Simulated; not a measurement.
# Cs2BeCl4, Hartree-Fock: a self-consistent calculation at fixed positions

Program: an electronic-structure code (development build), plane waves with its own PAW datasets. The cell is a known structure type with other elements put in, at an estimated volume. It was generated, and needn't be a real material.

## Input

Lengths are in Å, energies in eV and positions fractional. Keys for the starting density, mixing and convergence are left out.

```yaml
crystal:
  lattice:
    - [0.0, 5.120876, 0.0]
    - [5.120876, 0.0, 0.0]
    - [2.560438, 2.560438, -8.216766]
  atoms:
    - { symbol: Cs, position: [0.357, 0.357, 0.286] }
    - { symbol: Cs, position: [0.643, 0.643, 0.714] }
    - { symbol: Be, position: [0.0, 0.0, 0.0] }
    - { symbol: Cl, position: [0.149, 0.149, 0.702] }
    - { symbol: Cl, position: [0.851, 0.851, 0.298] }
    - { symbol: Cl, position: [0.5, 0.0, 0.0] }
    - { symbol: Cl, position: [0.0, 0.5, 0.0] }
kpoints:
  mp_grid: { grid: [2, 2, 1], shift: [0, 0, 0] }
magnetization:
  spin_polarized: false
scf:
  occupations: { method: fermi_dirac }
hamiltonian:
  pseudopotentials: { kind: paw }
  xc: hf
basis:
  ecutwfc: 420
```

## Result

The hybrid ran on the mesh above. Its free energy and density were then corrected to a 4×4×3 mesh, by adding the change that a PBE run showed between the two meshes.

- Free energy: -15573.3637 eV per cell, -2224.7662 eV per atom (its zero depends on the PAW datasets)
- Valence electrons: 48
- k-points at the start of the run: 3
- Spin: not polarised

Electrons near each atom are the smooth valence density's integral over a sphere (radii in Å: Cs 1.40, Be 1.31, Cl 1.28). The spheres may overlap, only waves up to 11 Å⁻¹ are summed, and the values aren't ionic charges.

| Atom | Electrons |
|---|---|
| Cs 1 | 6.68 |
| Cs 2 | 6.68 |
| Be 3 | 0.96 |
| Cl 4 | 6.25 |
| Cl 5 | 6.25 |
| Cl 6 | 6.28 |
| Cl 7 | 6.28 |

Long-wave Fourier components of the smooth valence density, as its integral over the cell times exp(-iG·r), in electrons:

| h k l | d, Å | Re | Im |
|---|---|---|---|
| 0 0 1 | 8.217 | 7.24 | 0.00 |
| 0 1 0 | 4.889 | 0.35 | 0.00 |
| 0 1 1 | 4.889 | 0.35 | 0.00 |
| 1 0 0 | 4.889 | 0.35 | 0.00 |
| 1 0 1 | 4.889 | 0.35 | 0.00 |
| 0 0 2 | 4.108 | -6.47 | 0.00 |
| 0 1 2 | 3.741 | -0.53 | 0.00 |
| 0 1 -1 | 3.741 | -0.53 | 0.00 |
| 1 0 2 | 3.741 | -0.53 | 0.00 |
| 1 0 -1 | 3.741 | -0.53 | 0.00 |
| 1 1 1 | 3.621 | 8.66 | 0.00 |
| 1 -1 0 | 3.621 | 8.66 | 0.00 |
| 1 1 0 | 3.313 | -11.8 | 0.00 |
| 1 1 2 | 3.313 | -11.8 | 0.00 |

This state isn't known to be the ground state.
